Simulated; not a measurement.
# MnF3K, BLYP: a self-consistent calculation at fixed positions

Program: an electronic-structure code (development build), plane waves with its own PAW datasets. The cell is strained, with displaced atoms. It was generated, and needn't be a real material.

## Input

Lengths are in Å, energies in eV and positions fractional. Keys for the starting density, mixing and convergence are left out.

```yaml
crystal:
  lattice:
    - [4.330383, -0.00269, 0.012539]
    - [-0.00269, 4.149411, -0.003347]
    - [0.012539, -0.003347, 4.446375]
  atoms:
    - { symbol: Mn, position: [0.485859, 0.490864, 0.505349] }
    - { symbol: F, position: [0.019868, 0.515074, 0.519962] }
    - { symbol: F, position: [0.482593, 0.992047, 0.501545] }
    - { symbol: F, position: [0.51827, 0.493657, 0.994197] }
    - { symbol: K, position: [0.00813, 0.995013, 0.999462] }
kpoints:
  mp_grid: { grid: [4, 4, 4], shift: [0.0, 0.5, 0.5] }
magnetization:
  spin_polarized: true
scf:
  occupations: { method: fermi_dirac }
hamiltonian:
  pseudopotentials: { kind: paw }
  xc: blyp
basis:
  ecutwfc: 420
```

## Result

- Free energy: -7886.9682 eV per cell, -1577.3936 eV per atom (its zero depends on the PAW datasets)
- Energy extrapolated to zero smearing: -7886.9682 eV per cell
- Valence electrons: 45
- k-points at the start of the run: 32
- Spin: collinear
- Total spin moment of the cell: about 5.0 μB

Electrons near each atom are the smooth valence density's integral over a sphere (radii in Å: Mn 1.40, F 0.96, K 1.40). The spheres may overlap, only waves up to 11 Å⁻¹ are summed, and the values aren't ionic charges. The spin moments are the program's own, from other spheres that don't overlap.

| Atom | Electrons | Spin moment, μB |
|---|---|---|
| Mn 1 | 14.08 | 4.08 |
| F 2 | 6.70 | 0.09 |
| F 3 | 6.72 | 0.09 |
| F 4 | 6.68 | 0.08 |
| K 5 | 7.80 | 0.00 |

Long-wave Fourier components of the smooth valence density, as its integral over the cell times exp(-iG·r), in electrons:

| h k l | d, Å | Re | Im |
|---|---|---|---|
| 0 0 1 | 4.446 | -11.9 | 1.53 |
| 1 0 0 | 4.330 | -11.9 | -2.16 |
| 0 1 0 | 4.149 | -11.8 | 0.18 |
| 1 0 1 | 3.111 | 10.2 | 2.75 |
| 1 0 -1 | 3.093 | 9.96 | 2.52 |
| 0 1 -1 | 3.036 | 9.87 | 0.91 |
| 0 1 1 | 3.031 | 9.78 | -1.44 |
| 1 -1 0 | 2.998 | 9.76 | -1.11 |
| 1 1 0 | 2.994 | 9.90 | 1.32 |
| 1 -1 1 | 2.491 | 9.55 | -1.41 |
| 1 1 1 | 2.487 | 9.35 | -2.22 |
| 1 1 -1 | 2.480 | 9.64 | -1.92 |
| 1 -1 -1 | 2.480 | 9.49 | -1.08 |
| 0 0 2 | 2.223 | 25.2 | -1.40 |

This state isn't known to be the ground state.
